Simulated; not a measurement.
# P2K4Be, PBE: a self-consistent calculation at fixed positions

Program: an electronic-structure code (development build), plane waves with its own PAW datasets. The cell matches entry 8104383 of the Crystallography Open Database, at 1.008 times its volume per atom.

## Input

Lengths are in Å, energies in eV and positions fractional. Keys for the starting density, mixing and convergence are left out.

```yaml
crystal:
  lattice:
    - [5.602336, 0.0, 0.0]
    - [-2.801168, 4.851766, 0.0]
    - [0.0, -3.234507, 8.398822]
  atoms:
    - { symbol: P, position: [0.07885, 0.1577, 0.23655] }
    - { symbol: P, position: [0.92115, 0.8423, 0.76345] }
    - { symbol: K, position: [0.37662, 0.75324, 0.12986] }
    - { symbol: K, position: [0.62338, 0.24676, 0.87014] }
    - { symbol: K, position: [0.20862, 0.41724, 0.62586] }
    - { symbol: K, position: [0.79138, 0.58276, 0.37414] }
    - { symbol: Be, position: [0.0, 0.0, 0.0] }
kpoints:
  mp_grid: { grid: [4, 4, 2], shift: [0.0, 0.0, 0.0] }
magnetization:
  spin_polarized: false
scf:
  occupations: { method: gaussian, width: 0.1355 }
  lower_state_search: "off"
hamiltonian:
  pseudopotentials: { kind: paw }
  xc: pbe
basis:
  ecutwfc: 420
```

## Result

- Free energy: -7758.0306 eV per cell, -1108.2901 eV per atom (its zero depends on the PAW datasets)
- Energy extrapolated to zero smearing: -7758.0306 eV per cell
- Valence electrons: 48
- k-points at the start of the run: 14
- Spin: not polarised

Electrons near each atom are the smooth valence density's integral over a sphere (radii in Å: P 1.39, K 1.40, Be 1.31). The spheres may overlap, only waves up to 11 Å⁻¹ are summed, and the values aren't ionic charges.

| Atom | Electrons |
|---|---|
| P 1 | 4.45 |
| P 2 | 4.45 |
| K 3 | 7.84 |
| K 4 | 7.84 |
| K 5 | 7.84 |
| K 6 | 7.84 |
| Be 7 | 2.18 |

Long-wave Fourier components of the smooth valence density, as its integral over the cell times exp(-iG·r), in electrons:

| h k l | d, Å | Re | Im |
|---|---|---|---|
| 0 0 1 | 8.399 | 2.23 | 0.00 |
| 0 1 -1 | 4.764 | 1.48 | 0.00 |
| 1 0 0 | 4.764 | 1.48 | 0.00 |
| 1 -1 0 | 4.764 | 1.48 | 0.00 |
| 1 0 -1 | 4.528 | -6.31 | 0.00 |
| 1 -1 1 | 4.528 | -6.31 | 0.00 |
| 0 1 0 | 4.528 | -6.31 | 0.00 |
| 0 0 2 | 4.199 | -6.45 | 0.00 |
| 0 1 -2 | 3.844 | -7.42 | 0.00 |
| 1 0 1 | 3.844 | -7.42 | 0.00 |
| 1 -1 -1 | 3.844 | -7.42 | 0.00 |
| 0 1 1 | 3.495 | 16.4 | 0.00 |
| 1 0 -2 | 3.495 | 16.4 | 0.00 |
| 1 -1 2 | 3.495 | 16.4 | 0.00 |

This state isn't known to be the ground state.
